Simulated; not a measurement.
# As2Mn2O7, r2SCAN +U: a self-consistent calculation at fixed positions

Program: an electronic-structure code (development build), plane waves with its own PAW datasets. The cell matches entry 2104871 of the Crystallography Open Database, at 0.976 times its volume per atom.

## Input

Lengths are in Å, energies in eV and positions fractional. Keys for the starting density, mixing and convergence are left out.

```yaml
crystal:
  lattice:
    - [3.34576831, 4.34309039, 0.0]
    - [3.34576831, -4.34309039, 0.0]
    - [1.04878781, 0.0, -4.64513905]
  atoms:
    - { symbol: As, position: [0.77188, 0.77188, 0.4066] }
    - { symbol: As, position: [0.22812, 0.22812, 0.5934] }
    - { symbol: Mn, position: [0.69269, 0.30731, 0.0], spin: 4.5 }
    - { symbol: Mn, position: [0.30731, 0.69269, 0.0], spin: 4.5 }
    - { symbol: O, position: [0.6069, 0.6069, 0.7208] }
    - { symbol: O, position: [0.3931, 0.3931, 0.2792] }
    - { symbol: O, position: [0.0, 0.0, 0.5] }
    - { symbol: O, position: [0.6086, 0.926, 0.2164] }
    - { symbol: O, position: [0.074, 0.3914, 0.7836] }
    - { symbol: O, position: [0.3914, 0.074, 0.7836] }
    - { symbol: O, position: [0.926, 0.6086, 0.2164] }
kpoints:
  mp_grid: { grid: [4, 4, 4], shift: [0.0, 0.0, 0.5] }
magnetization:
  spin_polarized: true
scf:
  occupations: { method: fermi_dirac }
hamiltonian:
  pseudopotentials: { kind: paw }
  xc: r2scan
  hubbard:
    projectors: all-electron-ortho-atomic
    sites: [{ species: Mn, l: d, u_eff: 5.78 }]
basis:
  ecutwfc: 500
```

## Result

- Free energy: -21515.5905 eV per cell, -1955.9628 eV per atom (its zero depends on the PAW datasets)
- Energy extrapolated to zero smearing: -21515.5905 eV per cell
- Valence electrons: 102
- k-points at the start of the run: 20
- Spin: collinear
- Total spin moment of the cell: about 10.0 μB

Electrons near each atom are the smooth valence density's integral over a sphere (radii in Å: As 1.40, Mn 1.40, O 0.95). The spheres may overlap, only waves up to 11 Å⁻¹ are summed, and the values aren't ionic charges. The spin moments are the program's own, from other spheres that don't overlap.

| Atom | Electrons | Spin moment, μB |
|---|---|---|
| As 1 | 17.18 | 0.01 |
| As 2 | 17.18 | 0.01 |
| Mn 3 | 14.03 | 4.27 |
| Mn 4 | 14.03 | 4.27 |
| O 5 | 5.90 | 0.03 |
| O 6 | 5.90 | 0.03 |
| O 7 | 6.03 | 0.01 |
| O 8 | 5.88 | 0.02 |
| O 9 | 5.88 | 0.02 |
| O 10 | 5.88 | 0.02 |
| O 11 | 5.88 | 0.02 |

Long-wave Fourier components of the smooth valence density, as its integral over the cell times exp(-iG·r), in electrons:

| h k l | d, Å | Re | Im |
|---|---|---|---|
| 0 1 0 | 5.218 | -7.49 | 0.00 |
| 1 0 0 | 5.218 | -7.49 | 0.00 |
| 0 0 1 | 4.645 | 1.95 | 0.00 |
| 1 -1 0 | 4.343 | 12.4 | 0.00 |
| 0 1 1 | 3.820 | 2.68 | 0.00 |
| 1 0 1 | 3.820 | 2.68 | 0.00 |
| 1 1 0 | 3.264 | -10.0 | 0.00 |
| 0 1 -1 | 3.201 | -28.1 | 0.00 |
| 1 0 -1 | 3.201 | -28.1 | 0.00 |
| 1 -1 1 | 3.172 | -40.6 | 0.00 |
| 1 -1 -1 | 3.172 | -40.6 | 0.00 |
| 1 1 1 | 2.999 | 43.0 | 0.00 |
| 1 -2 0 | 2.647 | 15.2 | 0.00 |
| 2 -1 0 | 2.647 | 15.2 | 0.00 |

This state isn't known to be the ground state.
